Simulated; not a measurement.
# Br4Nb2Na2, a composed functional: a self-consistent calculation at fixed positions

Program: an electronic-structure code (development build), plane waves with its own PAW datasets. The cell is a known structure type with other elements put in, at an estimated volume. It was generated, and needn't be a real material.

## Input

Lengths are in Å, energies in eV and positions fractional. Keys for the starting density, mixing and convergence are left out.

```yaml
crystal:
  lattice:
    - [1.81455228, 3.1428913, 0.0]
    - [-1.81455228, 3.1428913, 0.0]
    - [0.0, 0.0, 16.04281095]
  atoms:
    - { symbol: Br, position: [0.3333, 0.3334, 0.141] }
    - { symbol: Br, position: [0.6666, 0.6667, 0.641] }
    - { symbol: Br, position: [0.3333, 0.3334, 0.359] }
    - { symbol: Br, position: [0.6667, 0.6667, 0.859] }
    - { symbol: Nb, position: [0.0, 0.0, 0.25] }
    - { symbol: Nb, position: [0.0, 0.0, 0.75] }
    - { symbol: Na, position: [0.0, 0.0, 0.0] }
    - { symbol: Na, position: [0.0, 0.0, 0.5] }
kpoints:
  mp_grid: { grid: [6, 6, 2], shift: [0.0, 0.0, 0.5] }
magnetization:
  spin_polarized: false
scf:
  occupations: { method: fermi_dirac }
  lower_state_search: "off"
hamiltonian:
  pseudopotentials: { kind: paw }
  xc: { exchange: slater, correlation: lyp }
basis:
  ecutwfc: 420
```

## Result

- Free energy: -22321.5909 eV per cell, -2790.1989 eV per atom (its zero depends on the PAW datasets)
- Energy extrapolated to zero smearing: -22321.4413 eV per cell
- Valence electrons: 72
- k-points at the start of the run: 21
- Spin: not polarised

Electrons near each atom are the smooth valence density's integral over a sphere (radii in Å: Br 1.40, Nb 1.40, Na 1.40). The spheres may overlap, only waves up to 11 Å⁻¹ are summed, and the values aren't ionic charges.

| Atom | Electrons |
|---|---|
| Br 1 | 6.14 |
| Br 2 | 6.14 |
| Br 3 | 6.14 |
| Br 4 | 6.14 |
| Nb 5 | 11.22 |
| Nb 6 | 11.22 |
| Na 7 | 8.30 |
| Na 8 | 8.30 |

Long-wave Fourier components of the smooth valence density, as its integral over the cell times exp(-iG·r), in electrons:

| h k l | d, Å | Re | Im |
|---|---|---|---|
| 0 0 2 | 8.021 | -11.4 | 0.00 |
| 0 0 4 | 4.011 | 16.9 | 0.00 |
| 0 1 0 | 3.143 | 21.6 | 0.00 |
| 1 0 0 | 3.143 | 21.6 | 0.00 |
| 1 1 0 | 3.143 | 21.6 | 0.00 |
| 0 1 1 | 3.084 | -7.81 | 0.00 |
| 0 1 -1 | 3.084 | 7.81 | 0.00 |
| 1 0 1 | 3.084 | -7.81 | 0.00 |
| 1 0 -1 | 3.084 | 7.81 | 0.00 |
| 1 1 1 | 3.084 | 7.81 | 0.00 |
| 1 1 -1 | 3.084 | -7.81 | 0.00 |
| 0 1 2 | 2.926 | 1.10 | 0.00 |
| 0 1 -2 | 2.926 | 1.10 | 0.00 |
| 1 0 2 | 2.926 | 1.10 | 0.00 |

This state isn't known to be the ground state.
